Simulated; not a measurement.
# ICs2Cl4C2, r2SCAN: a self-consistent calculation at fixed positions

Program: an electronic-structure code (development build), plane waves with its own PAW datasets. The cell is a known structure type with other elements put in, at an estimated volume. It was generated, and needn't be a real material.

## Input

Lengths are in Å, energies in eV and positions fractional. Keys for the starting density, mixing and convergence are left out.

```yaml
crystal:
  lattice:
    - [6.08562, 3.934637, 0.0]
    - [6.08562, -3.934637, 0.0]
    - [1.07224, 0.0, -5.850817]
  atoms:
    - { symbol: I, position: [0.0, 0.0, 0.0] }
    - { symbol: Cs, position: [0.66496, 0.66496, 0.67913] }
    - { symbol: Cs, position: [0.33504, 0.33504, 0.32087] }
    - { symbol: Cl, position: [0.64544, 0.1508, 0.7934] }
    - { symbol: Cl, position: [0.8492, 0.35456, 0.2066] }
    - { symbol: Cl, position: [0.35456, 0.8492, 0.2066] }
    - { symbol: Cl, position: [0.1508, 0.64544, 0.7934] }
    - { symbol: C, position: [0.1185, 0.1185, 0.7626] }
    - { symbol: C, position: [0.8815, 0.8815, 0.2374] }
kpoints:
  mp_grid: { grid: [3, 3, 3], shift: [0.5, 0.5, 0.0] }
magnetization:
  spin_polarized: false
scf:
  occupations: { method: fermi_dirac }
  lower_state_search: "off"
hamiltonian:
  pseudopotentials: { kind: paw }
  xc: r2scan
basis:
  ecutwfc: 500
```

## Result

- Free energy: -23732.5955 eV per cell, -2636.9551 eV per atom (its zero depends on the PAW datasets)
- Energy extrapolated to zero smearing: -23732.4649 eV per cell
- Valence electrons: 71
- k-points at the start of the run: 10
- Spin: not polarised

Electrons near each atom are the smooth valence density's integral over a sphere (radii in Å: I 1.40, Cs 1.40, Cl 1.28, C 1.06). The spheres may overlap, only waves up to 11 Å⁻¹ are summed, and the values aren't ionic charges.

| Atom | Electrons |
|---|---|
| I 1 | 15.62 |
| Cs 2 | 6.68 |
| Cs 3 | 6.68 |
| Cl 4 | 6.17 |
| Cl 5 | 6.17 |
| Cl 6 | 6.17 |
| Cl 7 | 6.17 |
| C 8 | 3.51 |
| C 9 | 3.51 |

Long-wave Fourier components of the smooth valence density, as its integral over the cell times exp(-iG·r), in electrons:

| h k l | d, Å | Re | Im |
|---|---|---|---|
| 0 1 0 | 6.576 | 12.6 | 0.00 |
| 1 0 0 | 6.576 | 12.6 | 0.00 |
| 1 1 0 | 5.986 | 15.4 | 0.00 |
| 0 0 1 | 5.851 | 15.6 | 0.00 |
| 1 1 1 | 4.621 | 11.9 | 0.00 |
| 0 1 1 | 4.603 | 11.6 | 0.00 |
| 1 0 1 | 4.603 | 11.6 | 0.00 |
| 0 1 -1 | 4.171 | 18.0 | 0.00 |
| 1 0 -1 | 4.171 | 18.0 | 0.00 |
| 1 -1 0 | 3.935 | 7.78 | 0.00 |
| 1 1 -1 | 3.851 | 19.7 | 0.00 |
| 1 2 0 | 3.559 | 16.0 | 0.00 |
| 2 1 0 | 3.559 | 16.0 | 0.00 |
| 0 2 0 | 3.288 | 3.02 | 0.00 |

This state isn't known to be the ground state.
